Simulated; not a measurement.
# F4K2Cu, a composed functional: a self-consistent calculation at fixed positions

Program: an electronic-structure code (development build), plane waves with its own PAW datasets. The cell is disordered. It was generated, and needn't be a real material.

## Input

Lengths are in Å, energies in eV and positions fractional. Keys for the starting density, mixing and convergence are left out.

```yaml
crystal:
  lattice:
    - [5.372199, 0.793606, 0.733441]
    - [-0.209183, 4.081254, -0.183234]
    - [-0.456762, -1.494606, 5.604253]
  atoms:
    - { symbol: F, position: [0.907703, 0.285766, 0.109743] }
    - { symbol: F, position: [0.475086, 0.652295, 0.836497] }
    - { symbol: K, position: [0.030186, 0.530219, 0.695869] }
    - { symbol: K, position: [0.679252, 0.918073, 0.319163] }
    - { symbol: Cu, position: [0.211916, 0.575628, 0.201456] }
    - { symbol: F, position: [0.766515, 0.126223, 0.853701] }
    - { symbol: F, position: [0.467965, 0.271475, 0.913335] }
kpoints:
  mp_grid: { grid: [4, 5, 3], shift: [0.0, 0.0, 0.0] }
magnetization:
  spin_polarized: false
scf:
  occupations: { method: fermi_dirac, width: 0.0814 }
  lower_state_search: "off"
hamiltonian:
  pseudopotentials: { kind: paw }
  xc: { exchange: rpbe, correlation: pbe }
basis:
  ecutwfc: 420
```

## Result

- Free energy: -12949.0424 eV per cell, -1849.8632 eV per atom (its zero depends on the PAW datasets)
- Energy extrapolated to zero smearing: -12948.9879 eV per cell
- Valence electrons: 65
- k-points at the start of the run: 31
- Spin: not polarised

Electrons near each atom are the smooth valence density's integral over a sphere (radii in Å: F 0.96, K 1.40, Cu 1.40). The spheres may overlap, only waves up to 11 Å⁻¹ are summed, and the values aren't ionic charges.

| Atom | Electrons |
|---|---|
| F 1 | 6.67 |
| F 2 | 6.61 |
| K 3 | 7.88 |
| K 4 | 7.86 |
| Cu 5 | 18.16 |
| F 6 | 6.69 |
| F 7 | 6.62 |

Long-wave Fourier components of the smooth valence density, as its integral over the cell times exp(-iG·r), in electrons:

| h k l | d, Å | Re | Im |
|---|---|---|---|
| 0 0 1 | 5.553 | 17.9 | -6.11 |
| 1 0 0 | 5.453 | 1.36 | -3.92 |
| 1 0 1 | 3.977 | -13.7 | -8.52 |
| 0 1 0 | 3.890 | -16.3 | 0.33 |
| 1 0 -1 | 3.810 | 6.34 | 4.72 |
| 0 1 -1 | 3.755 | -12.3 | -13.1 |
| 1 1 0 | 3.323 | 3.95 | 19.6 |
| 1 1 -1 | 3.190 | 1.08 | 1.65 |
| 1 -1 0 | 3.031 | -17.6 | 24.1 |
| 1 -1 1 | 3.003 | 8.92 | 11.5 |
| 0 1 1 | 2.816 | 1.35 | -3.14 |
| 0 0 2 | 2.777 | -18.9 | 1.65 |
| 2 0 0 | 2.727 | -4.42 | -2.24 |
| 0 1 -2 | 2.667 | 9.17 | -25.6 |

This state isn't known to be the ground state.
